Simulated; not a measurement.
# H4I6O2P2, r2SCAN: a self-consistent calculation at fixed positions

Program: an electronic-structure code (development build), plane waves with its own PAW datasets. The cell is a known structure type with other elements put in, at an estimated volume. It was generated, and needn't be a real material.

## Input

Lengths are in Å, energies in eV and positions fractional. Keys for the starting density, mixing and convergence are left out.

```yaml
crystal:
  lattice:
    - [4.431194, 0.0, 0.0]
    - [0.0, 9.617673, 0.0]
    - [0.302813, 0.0, 8.276636]
  atoms:
    - { symbol: H, position: [0.3846, 0.7924, 0.3711] }
    - { symbol: H, position: [0.8846, 0.2076, 0.8711] }
    - { symbol: H, position: [0.378, 0.6502, 0.3373] }
    - { symbol: H, position: [0.878, 0.3498, 0.8373] }
    - { symbol: I, position: [0.3887, 0.0316, 0.0] }
    - { symbol: I, position: [0.8887, 0.9684, 0.5] }
    - { symbol: O, position: [0.3961, 0.7334, 0.2915] }
    - { symbol: O, position: [0.8961, 0.2666, 0.7915] }
    - { symbol: I, position: [0.9272, 0.454, 0.4054] }
    - { symbol: I, position: [0.4272, 0.546, 0.9054] }
    - { symbol: P, position: [0.9055, 0.7635, 0.1218] }
    - { symbol: P, position: [0.4055, 0.2365, 0.6218] }
    - { symbol: I, position: [0.1639, 0.2438, 0.2021] }
    - { symbol: I, position: [0.6639, 0.7562, 0.7021] }
kpoints:
  mp_grid: { grid: [4, 2, 2], shift: [0.0, 0.0, 0.0] }
magnetization:
  spin_polarized: false
scf:
  occupations: { method: fermi_dirac }
  lower_state_search: "off"
hamiltonian:
  pseudopotentials: { kind: paw }
  xc: r2scan
basis:
  ecutwfc: 500
```

## Result

- Free energy: -47879.3555 eV per cell, -3419.9540 eV per atom (its zero depends on the PAW datasets)
- Energy extrapolated to zero smearing: -47879.1864 eV per cell
- Valence electrons: 128
- k-points at the start of the run: 12
- Spin: not polarised

Electrons near each atom are the smooth valence density's integral over a sphere (radii in Å: H 0.66, I 1.40, O 0.95, P 1.39). The spheres may overlap, only waves up to 11 Å⁻¹ are summed, and the values aren't ionic charges.

| Atom | Electrons |
|---|---|
| H 1 | 1.34 |
| H 2 | 1.34 |
| H 3 | 1.28 |
| H 4 | 1.28 |
| I 5 | 15.01 |
| I 6 | 15.01 |
| O 7 | 6.14 |
| O 8 | 6.14 |
| I 9 | 15.02 |
| I 10 | 15.02 |
| P 11 | 3.64 |
| P 12 | 3.64 |
| I 13 | 15.03 |
| I 14 | 15.03 |

Long-wave Fourier components of the smooth valence density, as its integral over the cell times exp(-iG·r), in electrons:

| h k l | d, Å | Re | Im |
|---|---|---|---|
| 0 1 0 | 9.618 | 0.90 | 0.00 |
| 0 1 1 | 6.274 | -14.5 | -6.70 |
| 0 1 -1 | 6.274 | 14.5 | -6.70 |
| 0 2 0 | 4.809 | 2.25 | 0.00 |
| 0 2 1 | 4.158 | 3.82 | -20.4 |
| 0 2 -1 | 4.158 | -3.82 | -20.4 |
| 0 0 2 | 4.138 | 4.32 | 11.3 |
| 1 1 0 | 4.022 | -16.4 | -20.5 |
| 1 -1 0 | 4.022 | 16.4 | 20.5 |
| 1 0 1 | 3.965 | -46.0 | -44.3 |
| 1 0 -1 | 3.846 | -7.59 | -8.12 |
| 0 1 2 | 3.801 | 15.3 | -23.1 |
| 0 1 -2 | 3.801 | 15.3 | 23.1 |
| 1 1 1 | 3.666 | -6.03 | 2.65 |

This state isn't known to be the ground state.
